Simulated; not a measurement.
# O4CaGeLi2, r2SCAN: a self-consistent calculation at fixed positions

Program: an electronic-structure code (development build), plane waves with its own PAW datasets. The cell is strained, with displaced atoms. It was generated, and needn't be a real material.

## Input

Lengths are in Å, energies in eV and positions fractional. Keys for the starting density, mixing and convergence are left out.

```yaml
crystal:
  lattice:
    - [-2.66498, 2.568247, 3.214593]
    - [2.635714, -2.51457, 3.149936]
    - [2.699793, 2.549383, -3.17275]
  atoms:
    - { symbol: O, position: [0.291092, 0.314768, 0.351972] }
    - { symbol: O, position: [0.683575, 0.088629, 0.024445] }
    - { symbol: O, position: [0.969519, 0.914967, 0.582275] }
    - { symbol: O, position: [0.077594, 0.660293, 0.974248] }
    - { symbol: Ca, position: [0.536769, 0.500743, 0.036093] }
    - { symbol: Ge, position: [0.976594, 0.958358, 0.93977] }
    - { symbol: Li, position: [0.822687, 0.290133, 0.558676] }
    - { symbol: Li, position: [0.229641, 0.75103, 0.491861] }
kpoints:
  mp_grid: { grid: [5, 5, 5], shift: [0.5, 0.0, 0.0] }
magnetization:
  spin_polarized: false
scf:
  occupations: { method: fermi_dirac, width: 0.0222 }
  lower_state_search: "off"
hamiltonian:
  pseudopotentials: { kind: paw }
  xc: r2scan
basis:
  ecutwfc: 500
```

## Result

- Free energy: -8816.2596 eV per cell, -1102.0325 eV per atom (its zero depends on the PAW datasets)
- Energy extrapolated to zero smearing: -8816.2596 eV per cell
- Valence electrons: 54
- k-points at the start of the run: 63
- Spin: not polarised

Electrons near each atom are the smooth valence density's integral over a sphere (radii in Å: O 0.95, Ca 1.40, Ge 1.40, Li 1.40). The spheres may overlap, only waves up to 11 Å⁻¹ are summed, and the values aren't ionic charges.

| Atom | Electrons |
|---|---|
| O 1 | 5.77 |
| O 2 | 5.77 |
| O 3 | 5.93 |
| O 4 | 5.93 |
| Ca 5 | 8.57 |
| Ge 6 | 15.82 |
| Li 7 | 3.66 |
| Li 8 | 3.85 |

Long-wave Fourier components of the smooth valence density, as the integral over the cell of the density times exp(-iG·r), in electrons:

| h k l | d, Å | Re | Im |
|---|---|---|---|
| 1 0 -1 | 4.107 | 5.57 | -2.66 |
| 0 1 0 | 4.070 | 7.17 | 2.38 |
| 1 0 0 | 4.021 | 11.6 | 1.14 |
| 0 1 -1 | 3.955 | 8.99 | -3.33 |
| 0 0 1 | 3.718 | 14.7 | 1.46 |
| 1 -1 0 | 3.668 | 13.8 | -3.15 |
| 1 1 -1 | 3.182 | 10.6 | 0.95 |
| 1 -1 -1 | 2.667 | 1.37 | -1.16 |
| 1 -1 1 | 2.558 | 5.18 | -0.81 |
| 2 0 -1 | 2.426 | 13.6 | -16.0 |
| 1 1 0 | 2.424 | 15.2 | 14.1 |
| 1 1 -2 | 2.410 | 18.5 | 11.7 |
| 0 2 -1 | 2.382 | 15.4 | -11.9 |
| 1 0 -2 | 2.228 | 0.37 | -0.26 |

This state isn't known to be the ground state.
